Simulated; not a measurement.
# Nb3Mn3Ge3, PBE: a self-consistent calculation at fixed positions

Program: an electronic-structure code (development build), plane waves with its own PAW datasets. The cell is a crystal's, with a point defect. It was generated, and needn't be a real material.

## Input

Lengths are in Å, energies in eV and positions fractional. Keys for the starting density, mixing and convergence are left out.

```yaml
crystal:
  lattice:
    - [6.564139, -0.044085, 0.078453]
    - [-3.320249, 5.734261, -0.097407]
    - [0.043557, -0.037299, 3.728849]
  atoms:
    - { symbol: Nb, position: [0.591238, 0.002315, 0.506209] }
    - { symbol: Nb, position: [0.388213, 0.39198, 0.509879] }
    - { symbol: Nb, position: [0.037096, 0.611295, 0.423486] }
    - { symbol: Mn, position: [0.242745, 0.980671, 0.03587] }
    - { symbol: Ge, position: [0.741806, 0.711357, 0.002052] }
    - { symbol: Mn, position: [0.054982, 0.233433, 0.026724] }
    - { symbol: Mn, position: [0.328886, 0.614384, 0.983344] }
    - { symbol: Ge, position: [0.613196, 0.307485, 0.923247] }
    - { symbol: Ge, position: [0.960107, 0.951936, 0.552149] }
kpoints:
  mp_grid: { grid: [3, 3, 5], shift: [0.5, 0.5, 0.0] }
magnetization:
  spin_polarized: false
scf:
  occupations: { method: fermi_dirac }
  lower_state_search: "off"
hamiltonian:
  pseudopotentials: { kind: paw }
  xc: pbe
basis:
  ecutwfc: 420
```

## Result

- Free energy: -38235.8768 eV per cell, -4248.4308 eV per atom (its zero depends on the PAW datasets)
- Energy extrapolated to zero smearing: -38235.7174 eV per cell
- Valence electrons: 126
- k-points at the start of the run: 23
- Spin: not polarised

Electrons near each atom are the smooth valence density's integral over a sphere (radii in Å: Nb 1.40, Mn 1.40, Ge 1.40). The spheres may overlap, only waves up to 11 Å⁻¹ are summed, and the values aren't ionic charges.

| Atom | Electrons |
|---|---|
| Nb 1 | 11.26 |
| Nb 2 | 11.57 |
| Nb 3 | 11.34 |
| Mn 4 | 14.84 |
| Ge 5 | 13.43 |
| Mn 6 | 14.85 |
| Mn 7 | 15.09 |
| Ge 8 | 13.54 |
| Ge 9 | 13.68 |

Long-wave Fourier components of the smooth valence density, as its integral over the cell times exp(-iG·r), in electrons:

| h k l | d, Å | Re | Im |
|---|---|---|---|
| 1 -1 0 | 5.722 | 14.2 | -1.69 |
| 0 1 0 | 5.711 | 3.31 | 1.21 |
| 1 0 0 | 5.658 | 2.10 | -9.92 |
| 0 0 1 | 3.728 | 20.7 | 2.00 |
| 1 -2 0 | 3.312 | 3.41 | -8.89 |
| 2 -1 0 | 3.281 | 18.1 | 8.72 |
| 1 1 0 | 3.275 | 8.20 | 7.05 |
| 1 -1 1 | 3.168 | 4.28 | 2.57 |
| 0 1 -1 | 3.150 | -11.6 | -3.65 |
| 1 0 1 | 3.128 | -12.1 | -14.4 |
| 1 0 -1 | 3.098 | 0.59 | -1.39 |
| 0 1 1 | 3.093 | -4.12 | -2.64 |
| 1 -1 -1 | 3.081 | 2.24 | -5.02 |
| 2 -2 0 | 2.861 | -1.49 | 6.49 |

This state isn't known to be the ground state.
